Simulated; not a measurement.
# S6Fe, r2SCAN: a self-consistent calculation at fixed positions

Program: an electronic-structure code (development build), plane waves with its own PAW datasets. The system is an isolated atom, molecule or cluster in a periodic box.

## Input

Lengths are in Å, energies in eV and positions fractional. Keys for the starting density, mixing and convergence are left out.

```yaml
crystal:
  lattice:
    - [10.828684, 0.0, 0.0]
    - [0.0, 10.166953, 0.0]
    - [0.0, 0.0, 10.79121]
  atoms:
    - { symbol: S, position: [0.335660985, 0.647689188, 0.444157452] }
    - { symbol: S, position: [0.330781446, 0.364104293, 0.574570541] }
    - { symbol: S, position: [0.491887141, 0.378015031, 0.33193011] }
    - { symbol: S, position: [0.502364386, 0.630400073, 0.66806989] }
    - { symbol: S, position: [0.669218554, 0.634349622, 0.43967407] }
    - { symbol: S, position: [0.663606052, 0.352310812, 0.581405696] }
    - { symbol: Fe, position: [0.498158048, 0.496035357, 0.503054494] }
kpoints:
  mp_grid: { grid: [1, 1, 1], shift: [0.0, 0.0, 0.0] }
magnetization:
  spin_polarized: false
scf:
  occupations: { method: gaussian, width: 0.0882 }
  lower_state_search: "off"
hamiltonian:
  pseudopotentials: { kind: paw }
  xc: r2scan
basis:
  ecutwfc: 500
```

## Result

- Free energy: -9908.9503 eV per cell, -1415.5643 eV per atom (its zero depends on the PAW datasets)
- Energy extrapolated to zero smearing: -9908.8641 eV per cell
- Valence electrons: 52
- k-points at the start of the run: 1
- Spin: not polarised

Electrons near each atom are the smooth valence density's integral over a sphere (radii in Å: S 1.32, Fe 1.40). The spheres may overlap, only waves up to 11 Å⁻¹ are summed, and the values aren't ionic charges.

| Atom | Electrons |
|---|---|
| S 1 | 4.84 |
| S 2 | 4.85 |
| S 3 | 4.95 |
| S 4 | 4.90 |
| S 5 | 4.83 |
| S 6 | 4.83 |
| Fe 7 | 15.84 |

Long-wave Fourier components of the smooth valence density, as its integral over the cell times exp(-iG·r), in electrons:

| h k l | d, Å | Re | Im |
|---|---|---|---|
| 1 0 0 | 10.829 | -37.8 | -0.38 |
| 0 0 1 | 10.791 | -41.4 | 1.61 |
| 0 1 0 | 10.167 | -37.2 | -0.23 |
| 1 0 1 | 7.644 | 29.4 | -0.48 |
| 1 0 -1 | 7.644 | 29.9 | 1.29 |
| 1 1 0 | 7.412 | 28.8 | 0.48 |
| 1 -1 0 | 7.412 | 28.6 | 0.06 |
| 0 1 1 | 7.400 | 30.6 | -0.98 |
| 0 1 -1 | 7.400 | 30.2 | 0.73 |
| 1 1 1 | 6.110 | -20.7 | 0.42 |
| 1 1 -1 | 6.110 | -26.3 | -1.14 |
| 1 -1 1 | 6.110 | -26.1 | -0.05 |
| 1 -1 -1 | 6.110 | -20.4 | -0.29 |
| 2 0 0 | 5.414 | 14.1 | 0.63 |

This state isn't known to be the ground state.
